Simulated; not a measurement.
# Ba2PdWO6, r2SCAN: a self-consistent calculation at fixed positions

Program: an electronic-structure code (development build), plane waves with its own PAW datasets. The cell is a slab in vacuum. It was generated, and needn't be a real material.

## Input

Lengths are in Å, energies in eV and positions fractional. Keys for the starting density, mixing and convergence are left out.

```yaml
crystal:
  lattice:
    - [5.360418, 0.0, 0.0]
    - [2.607675, 5.074536, 0.0]
    - [0.0, 0.0, 20.49152238]
  atoms:
    - { symbol: Ba, position: [0.367672, 0.395806, 0.46871826] }
    - { symbol: Ba, position: [0.028475, 0.094241, 0.58181277] }
    - { symbol: Pd, position: [0.035858, 0.048019, 0.41480569] }
    - { symbol: W, position: [0.707381, 0.739239, 0.52551528] }
    - { symbol: O, position: [0.383594, 0.909524, 0.46766] }
    - { symbol: O, position: [0.889053, 0.886622, 0.47527456] }
    - { symbol: O, position: [0.005673, 0.589433, 0.58519431] }
    - { symbol: O, position: [0.513959, 0.601015, 0.57718078] }
    - { symbol: O, position: [0.547642, 0.054093, 0.57654339] }
    - { symbol: O, position: [0.852648, 0.43513, 0.47671801] }
kpoints:
  mp_grid: { grid: [4, 4, 1], shift: [0.0, 0.5, 0.0] }
magnetization:
  spin_polarized: false
scf:
  occupations: { method: gaussian, width: 0.0285 }
  lower_state_search: "off"
hamiltonian:
  pseudopotentials: { kind: paw }
  xc: r2scan
efield:
  axis: 3
  dipole_correction: true
  amplitude: 0.265
basis:
  ecutwfc: 500
```

## Result

- Free energy: -32726.3333 eV per cell, -3272.6333 eV per atom (its zero depends on the PAW datasets)
- Energy extrapolated to zero smearing: -32726.3333 eV per cell
- Valence electrons: 88
- k-points at the start of the run: 8
- Spin: not polarised

Electrons near each atom are the smooth valence density's integral over a sphere (radii in Å: Ba 1.40, Pd 1.40, W 1.40, O 0.95). The spheres may overlap, only waves up to 11 Å⁻¹ are summed, and the values aren't ionic charges.

| Atom | Electrons |
|---|---|
| Ba 1 | 7.40 |
| Ba 2 | 7.38 |
| Pd 3 | 17.41 |
| W 4 | 13.90 |
| O 5 | 5.76 |
| O 6 | 5.84 |
| O 7 | 5.67 |
| O 8 | 5.67 |
| O 9 | 5.72 |
| O 10 | 5.83 |

Long-wave Fourier components of the smooth valence density, as its integral over the cell times exp(-iG·r), in electrons:

| h k l | d, Å | Re | Im |
|---|---|---|---|
| 0 0 1 | 20.491 | -80.3 | 1.63 |
| 0 0 2 | 10.246 | 59.8 | -2.37 |
| 0 0 3 | 6.830 | -33.1 | 1.65 |
| 0 0 4 | 5.123 | 7.83 | 0.51 |
| 0 1 0 | 5.074 | 13.7 | 7.44 |
| 0 1 1 | 4.926 | -15.7 | -14.6 |
| 0 1 -1 | 4.926 | -7.30 | -0.86 |
| 1 0 0 | 4.768 | 11.8 | 7.03 |
| 1 1 0 | 4.712 | 1.35 | -11.4 |
| 1 0 1 | 4.644 | -13.5 | -14.0 |
| 1 0 -1 | 4.644 | -5.50 | -0.69 |
| 1 1 1 | 4.592 | -2.36 | 2.00 |
| 1 1 -1 | 4.592 | 2.75 | 18.3 |
| 0 1 2 | 4.547 | 13.3 | 19.9 |

This state isn't known to be the ground state.
